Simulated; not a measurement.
# P4Pb8, PBE with spin-orbit coupling: a self-consistent calculation at fixed positions

Program: an electronic-structure code (development build), plane waves with its own PAW datasets. The cell is a known structure type with other elements put in, at an estimated volume. It was generated, and needn't be a real material.

## Input

Lengths are in Å, energies in eV and positions fractional. Keys for the starting density, mixing and convergence are left out.

```yaml
crystal:
  lattice:
    - [12.146541, 0.0, 0.0]
    - [0.0, 6.702374, 0.0]
    - [0.0, 0.0, 3.555646]
  atoms:
    - { symbol: P, position: [0.11, 0.395, 0.25] }
    - { symbol: P, position: [0.89, 0.605, 0.75] }
    - { symbol: P, position: [0.61, 0.105, 0.75] }
    - { symbol: P, position: [0.39, 0.895, 0.25] }
    - { symbol: Pb, position: [0.0655, 0.8295, 0.25] }
    - { symbol: Pb, position: [0.9345, 0.1705, 0.75] }
    - { symbol: Pb, position: [0.5655, 0.6705, 0.75] }
    - { symbol: Pb, position: [0.4345, 0.3295, 0.25] }
    - { symbol: Pb, position: [0.715, 0.352, 0.25] }
    - { symbol: Pb, position: [0.285, 0.648, 0.75] }
    - { symbol: Pb, position: [0.215, 0.148, 0.75] }
    - { symbol: Pb, position: [0.785, 0.852, 0.25] }
kpoints:
  mp_grid: { grid: [2, 3, 5], shift: [0.0, 0.5, 0.5] }
magnetization:
  noncollinear: true
  spin_orbit: true
scf:
  occupations: { method: fermi_dirac, width: 0.0311 }
hamiltonian:
  pseudopotentials: { kind: paw_fr }
  xc: pbe
basis:
  ecutwfc: 420
```

## Result

- Free energy: -98579.2236 eV per cell, -8214.9353 eV per atom (its zero depends on the PAW datasets)
- Energy extrapolated to zero smearing: -98579.2159 eV per cell
- Valence electrons: 132
- k-points at the start of the run: 12
- Spin: spinor wavefunctions, with every site's spin moment under 0.01 μB

Electrons near each atom are the smooth valence density's integral over a sphere (radii in Å: P 1.39, Pb 1.40). The spheres may overlap, only waves up to 11 Å⁻¹ are summed, and the values aren't ionic charges.

| Atom | Electrons |
|---|---|
| P 1 | 4.25 |
| P 2 | 4.25 |
| P 3 | 4.25 |
| P 4 | 4.25 |
| Pb 5 | 12.02 |
| Pb 6 | 12.02 |
| Pb 7 | 12.02 |
| Pb 8 | 12.02 |
| Pb 9 | 12.09 |
| Pb 10 | 12.09 |
| Pb 11 | 12.09 |
| Pb 12 | 12.09 |

Long-wave Fourier components of the smooth valence density, as its integral over the cell times exp(-iG·r), in electrons:

| h k l | d, Å | Re | Im |
|---|---|---|---|
| 2 0 0 | 6.073 | -7.61 | 0.00 |
| 1 1 0 | 5.868 | 16.9 | 0.00 |
| 1 -1 0 | 5.868 | 16.9 | 0.00 |
| 2 1 0 | 4.500 | 4.63 | 0.00 |
| 2 -1 0 | 4.500 | -4.63 | 0.00 |
| 3 1 0 | 3.466 | -3.57 | 0.00 |
| 3 -1 0 | 3.466 | -3.57 | 0.00 |
| 1 0 1 | 3.412 | 13.8 | 0.00 |
| 1 0 -1 | 3.412 | -13.8 | 0.00 |
| 0 2 0 | 3.351 | -25.2 | 0.00 |
| 1 2 0 | 3.231 | -14.1 | 0.00 |
| 1 -2 0 | 3.231 | 14.1 | 0.00 |
| 1 1 1 | 3.041 | 26.2 | 0.00 |
| 1 1 -1 | 3.041 | -26.2 | 0.00 |

This state isn't known to be the ground state.
